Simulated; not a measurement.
# Br8FZn2Rb2, PBE: a self-consistent calculation at fixed positions

Program: an electronic-structure code (development build), plane waves with its own PAW datasets. The cell is a known structure type with other elements put in, at an estimated volume. It was generated, and needn't be a real material.

## Input

Lengths are in Å, energies in eV and positions fractional. Keys for the starting density, mixing and convergence are left out.

```yaml
crystal:
  lattice:
    - [5.820208, 3.485152, 0.0]
    - [5.820208, -3.485152, 0.0]
    - [3.358474, 0.0, -9.484032]
  atoms:
    - { symbol: Br, position: [0.9144, 0.9144, 0.695] }
    - { symbol: Br, position: [0.0856, 0.0856, 0.305] }
    - { symbol: F, position: [0.0, 0.0, 0.0] }
    - { symbol: Br, position: [0.3484, 0.3484, 0.4979] }
    - { symbol: Br, position: [0.6516, 0.6516, 0.5021] }
    - { symbol: Br, position: [0.8968, 0.373, 0.8663] }
    - { symbol: Br, position: [0.627, 0.1032, 0.1337] }
    - { symbol: Br, position: [0.1032, 0.627, 0.1337] }
    - { symbol: Br, position: [0.373, 0.8968, 0.8663] }
    - { symbol: Zn, position: [0.1321, 0.1321, 0.6074] }
    - { symbol: Zn, position: [0.8679, 0.8679, 0.3926] }
    - { symbol: Rb, position: [0.3973, 0.3973, 0.8335] }
    - { symbol: Rb, position: [0.6027, 0.6027, 0.1665] }
kpoints:
  mp_grid: { grid: [3, 3, 2], shift: [0.5, 0.5, 0.5] }
magnetization:
  spin_polarized: false
scf:
  occupations: { method: fermi_dirac, width: 0.0192 }
  lower_state_search: "off"
hamiltonian:
  pseudopotentials: { kind: paw }
  xc: pbe
basis:
  ecutwfc: 420
```

## Result

- Free energy: -36253.9477 eV per cell, -2788.7652 eV per atom (its zero depends on the PAW datasets)
- Energy extrapolated to zero smearing: -36253.9369 eV per cell
- Valence electrons: 105
- k-points at the start of the run: 6
- Spin: not polarised

Electrons near each atom are the smooth valence density's integral over a sphere (radii in Å: Br 1.40, F 0.96, Zn 1.40, Rb 1.40). The spheres may overlap, only waves up to 11 Å⁻¹ are summed, and the values aren't ionic charges.

| Atom | Electrons |
|---|---|
| Br 1 | 6.04 |
| Br 2 | 6.04 |
| F 3 | 6.51 |
| Br 4 | 6.06 |
| Br 5 | 6.06 |
| Br 6 | 5.94 |
| Br 7 | 5.94 |
| Br 8 | 5.94 |
| Br 9 | 5.94 |
| Zn 10 | 10.96 |
| Zn 11 | 10.96 |
| Rb 12 | 7.45 |
| Rb 13 | 7.45 |

Long-wave Fourier components of the smooth valence density, as its integral over the cell times exp(-iG·r), in electrons:

| h k l | d, Å | Re | Im |
|---|---|---|---|
| 0 0 1 | 9.484 | -2.86 | 0.00 |
| 0 1 0 | 5.884 | 13.8 | 0.00 |
| 1 0 0 | 5.884 | 13.8 | 0.00 |
| 1 1 1 | 5.633 | 18.7 | 0.00 |
| 1 1 0 | 5.486 | 7.27 | 0.00 |
| 0 1 1 | 5.456 | 6.11 | 0.00 |
| 1 0 1 | 5.456 | 6.11 | 0.00 |
| 0 0 2 | 4.742 | 4.53 | 0.00 |
| 0 1 -1 | 4.641 | -17.5 | 0.00 |
| 1 0 -1 | 4.641 | -17.5 | 0.00 |
| 1 1 2 | 4.384 | -7.82 | 0.00 |
| 1 1 -1 | 4.182 | 0.96 | 0.00 |
| 0 1 2 | 4.065 | -1.35 | 0.00 |
| 1 0 2 | 4.065 | -1.35 | 0.00 |

This state isn't known to be the ground state.
